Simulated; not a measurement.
# Yb2Ge4Pd4, PBE: a self-consistent calculation at fixed positions

Program: an electronic-structure code (development build), plane waves with its own PAW datasets. The cell is strained, with displaced atoms. It was generated, and needn't be a real material.

## Input

Lengths are in Å, energies in eV and positions fractional. Keys for the starting density, mixing and convergence are left out.

```yaml
crystal:
  lattice:
    - [-2.260861, 2.156637, 4.945594]
    - [4.326978, -0.011834, -0.078353]
    - [2.237194, 6.227924, -4.852074]
  atoms:
    - { symbol: Yb, position: [0.97388, 0.004308, 0.987418] }
    - { symbol: Yb, position: [0.518827, 0.056644, 0.485113] }
    - { symbol: Ge, position: [0.088218, 0.450423, 0.314587] }
    - { symbol: Ge, position: [0.551589, 0.378565, 0.816106] }
    - { symbol: Ge, position: [0.430242, 0.649066, 0.169055] }
    - { symbol: Ge, position: [0.933926, 0.635709, 0.708497] }
    - { symbol: Pd, position: [0.143564, 0.279987, 0.613088] }
    - { symbol: Pd, position: [0.631544, 0.278414, 0.115717] }
    - { symbol: Pd, position: [0.360421, 0.727902, 0.872022] }
    - { symbol: Pd, position: [0.881039, 0.719954, 0.362762] }
kpoints:
  mp_grid: { grid: [4, 5, 3], shift: [0.5, 0.5, 0.5] }
magnetization:
  spin_polarized: false
scf:
  occupations: { method: fermi_dirac }
hamiltonian:
  pseudopotentials: { kind: paw }
  xc: pbe
basis:
  ecutwfc: 420
```

## Result

- Free energy: -72666.9370 eV per cell, -7266.6937 eV per atom (its zero depends on the PAW datasets)
- Energy extrapolated to zero smearing: -72666.7760 eV per cell
- Valence electrons: 176
- k-points at the start of the run: 30
- Spin: not polarised

Electrons near each atom are the smooth valence density's integral over a sphere (radii in Å: Yb 1.40, Ge 1.40, Pd 1.40). The spheres may overlap, only waves up to 11 Å⁻¹ are summed, and the values aren't ionic charges.

| Atom | Electrons |
|---|---|
| Yb 1 | 22.03 |
| Yb 2 | 21.99 |
| Ge 3 | 13.58 |
| Ge 4 | 13.53 |
| Ge 5 | 13.41 |
| Ge 6 | 13.25 |
| Pd 7 | 17.57 |
| Pd 8 | 17.62 |
| Pd 9 | 17.68 |
| Pd 10 | 17.60 |

Long-wave Fourier components of the smooth valence density, as its integral over the cell times exp(-iG·r), in electrons:

| h k l | d, Å | Re | Im |
|---|---|---|---|
| 0 0 1 | 7.641 | 3.67 | -0.03 |
| 1 0 0 | 5.196 | -0.60 | 0.91 |
| 1 0 -1 | 4.880 | -18.3 | 2.47 |
| 1 -1 -1 | 4.009 | 14.0 | -1.31 |
| 0 1 0 | 3.901 | -5.54 | -0.79 |
| 1 0 1 | 3.883 | 7.00 | 4.73 |
| 0 0 2 | 3.821 | 7.52 | 7.71 |
| 1 -1 0 | 3.809 | -4.19 | -3.98 |
| 0 1 1 | 3.748 | 4.53 | 8.50 |
| 1 0 -2 | 3.509 | -3.44 | -0.05 |
| 1 -1 -2 | 3.337 | -2.81 | 9.15 |
| 0 1 -1 | 3.253 | -1.85 | 5.34 |
| 1 -1 1 | 3.017 | 22.9 | 14.0 |
| 0 1 2 | 3.002 | 23.6 | -13.1 |

This state isn't known to be the ground state.
